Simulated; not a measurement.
# Br6Au2Rb2Cl, a composed functional: a self-consistent calculation at fixed positions

Program: an electronic-structure code (development build), plane waves with its own PAW datasets. The cell is a crystal's, with a point defect. It was generated, and needn't be a real material.

## Input

Lengths are in Å, energies in eV and positions fractional. Keys for the starting density, mixing and convergence are left out.

```yaml
crystal:
  lattice:
    - [0.011045, 7.543912, -0.000636]
    - [3.287452, -3.767609, 5.696055]
    - [5.552031, 3.780601, -5.685641]
  atoms:
    - { symbol: Br, position: [0.289448, 0.215961, 0.625485] }
    - { symbol: Br, position: [0.70292, 0.79522, 0.371177] }
    - { symbol: Au, position: [0.0016, 0.999759, 0.999721] }
    - { symbol: Rb, position: [0.752202, 0.286069, 0.744799] }
    - { symbol: Rb, position: [0.245887, 0.728262, 0.245478] }
    - { symbol: Au, position: [0.500356, 0.491089, 0.492311] }
    - { symbol: Br, position: [0.273342, 0.25477, 0.174519] }
    - { symbol: Br, position: [0.203426, 0.760506, 0.829394] }
    - { symbol: Br, position: [0.72898, 0.758672, 0.833676] }
    - { symbol: Br, position: [0.81685, 0.25505, 0.171491] }
    - { symbol: Cl, position: [0.782316, 0.094101, 0.359931] }
kpoints:
  mp_grid: { grid: [3, 3, 3], shift: [0.0, 0.0, 0.5] }
magnetization:
  spin_polarized: false
scf:
  occupations: { method: fermi_dirac, width: 0.0236 }
  lower_state_search: "off"
hamiltonian:
  pseudopotentials: { kind: paw }
  xc: { exchange: r2scan, correlation: pbesol }
basis:
  ecutwfc: 500
```

## Result

- Free energy: -50811.1173 eV per cell, -4619.1925 eV per atom (its zero depends on the PAW datasets)
- Energy extrapolated to zero smearing: -50811.1120 eV per cell
- Valence electrons: 105
- k-points at the start of the run: 14
- Spin: not polarised

Electrons near each atom are the smooth valence density's integral over a sphere (radii in Å: Br 1.40, Au 1.40, Rb 1.40, Cl 1.28). The spheres may overlap, only waves up to 11 Å⁻¹ are summed, and the values aren't ionic charges.

| Atom | Electrons |
|---|---|
| Br 1 | 6.23 |
| Br 2 | 6.43 |
| Au 3 | 17.84 |
| Rb 4 | 7.46 |
| Rb 5 | 7.44 |
| Au 6 | 17.87 |
| Br 7 | 6.12 |
| Br 8 | 6.11 |
| Br 9 | 6.12 |
| Br 10 | 6.20 |
| Cl 11 | 6.49 |

Long-wave Fourier components of the smooth valence density, as its integral over the cell times exp(-iG·r), in electrons:

| h k l | d, Å | Re | Im |
|---|---|---|---|
| 0 0 1 | 7.647 | -0.77 | -5.67 |
| 0 1 0 | 6.335 | 5.45 | -4.28 |
| 1 -1 1 | 6.289 | 7.59 | -1.69 |
| 1 0 0 | 6.288 | 0.66 | 5.08 |
| 1 0 1 | 5.700 | 32.7 | -4.33 |
| 0 1 -1 | 5.692 | 28.8 | 6.79 |
| 1 -1 0 | 5.684 | 27.3 | 4.39 |
| 0 1 1 | 4.337 | 25.0 | 1.08 |
| 1 -1 2 | 4.311 | 33.5 | -1.49 |
| 1 0 -1 | 4.303 | 33.7 | -3.07 |
| 0 0 2 | 3.824 | 7.10 | 5.30 |
| 1 1 0 | 3.794 | 32.5 | 3.03 |
| 1 -2 1 | 3.790 | 33.4 | 0.84 |
| 2 -1 1 | 3.772 | 32.3 | 5.68 |

This state isn't known to be the ground state.
